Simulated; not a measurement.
# S2Sb4Ba4Li4, PBEsol: a self-consistent calculation at fixed positions

Program: an electronic-structure code (development build), plane waves with its own PAW datasets. The cell is a known structure type with other elements put in, at an estimated volume. It was generated, and needn't be a real material.

## Input

Lengths are in Å, energies in eV and positions fractional. Keys for the starting density, mixing and convergence are left out.

```yaml
crystal:
  lattice:
    - [4.826785, 0.0, 0.0]
    - [-2.413393, 4.180119, 0.0]
    - [0.0, 0.0, 20.536894]
  atoms:
    - { symbol: S, position: [0.3333, 0.6667, 0.75] }
    - { symbol: S, position: [0.6666, 0.3333, 0.25] }
    - { symbol: Sb, position: [0.3333, 0.6667, 0.3873] }
    - { symbol: Sb, position: [0.6666, 0.3333, 0.8873] }
    - { symbol: Sb, position: [0.3333, 0.6667, 0.1127] }
    - { symbol: Sb, position: [0.6667, 0.3334, 0.6127] }
    - { symbol: Ba, position: [0.0, 0.0, 0.25] }
    - { symbol: Ba, position: [0.0, 0.0, 0.75] }
    - { symbol: Ba, position: [0.0, 0.0, 0.0] }
    - { symbol: Ba, position: [0.0, 0.0, 0.5] }
    - { symbol: Li, position: [0.3333, 0.6667, 0.6495] }
    - { symbol: Li, position: [0.6666, 0.3333, 0.1495] }
    - { symbol: Li, position: [0.3333, 0.6667, 0.8505] }
    - { symbol: Li, position: [0.6667, 0.3334, 0.3505] }
kpoints:
  mp_grid: { grid: [4, 4, 1], shift: [0.0, 0.0, 0.0] }
magnetization:
  spin_polarized: false
scf:
  occupations: { method: cold, width: 0.0135 }
  lower_state_search: "off"
hamiltonian:
  pseudopotentials: { kind: paw }
  xc: pbesol
total_charge: 1
basis:
  ecutwfc: 420
```

## Result

- Free energy: -51682.2520 eV per cell, -3691.5894 eV per atom (its zero depends on the PAW datasets)
- Energy extrapolated to zero smearing: -51682.2509 eV per cell
- Valence electrons: 123
- k-points at the start of the run: 10
- Spin: not polarised

Electrons near each atom are the smooth valence density's integral over a sphere (radii in Å: S 1.32, Sb 1.40, Ba 1.40, Li 1.40). The spheres may overlap, only waves up to 11 Å⁻¹ are summed, and the values aren't ionic charges.

| Atom | Electrons |
|---|---|
| S 1 | 5.51 |
| S 2 | 5.51 |
| Sb 3 | 13.01 |
| Sb 4 | 13.01 |
| Sb 5 | 13.01 |
| Sb 6 | 13.01 |
| Ba 7 | 7.46 |
| Ba 8 | 7.46 |
| Ba 9 | 7.31 |
| Ba 10 | 7.31 |
| Li 11 | 3.06 |
| Li 12 | 3.06 |
| Li 13 | 3.06 |
| Li 14 | 3.06 |

Long-wave Fourier components of the smooth valence density, as its integral over the cell times exp(-iG·r), in electrons:

| h k l | d, Å | Re | Im |
|---|---|---|---|
| 0 0 2 | 10.268 | -6.10 | 0.00 |
| 0 0 4 | 5.134 | -18.9 | 0.00 |
| 0 1 0 | 4.180 | -8.98 | 0.00 |
| 1 -1 0 | 4.180 | -8.98 | -0.01 |
| 1 0 0 | 4.180 | -8.98 | -0.01 |
| 0 1 1 | 4.096 | 11.8 | -0.01 |
| 0 1 -1 | 4.096 | -11.7 | 0.00 |
| 1 -1 1 | 4.096 | 11.7 | 0.00 |
| 1 -1 -1 | 4.096 | -11.7 | 0.00 |
| 1 0 1 | 4.096 | -11.8 | 0.00 |
| 1 0 -1 | 4.096 | 11.7 | 0.00 |
| 0 1 2 | 3.872 | 1.69 | 0.00 |
| 0 1 -2 | 3.872 | 1.68 | 0.00 |
| 1 -1 2 | 3.872 | 1.69 | 0.00 |

This state isn't known to be the ground state.
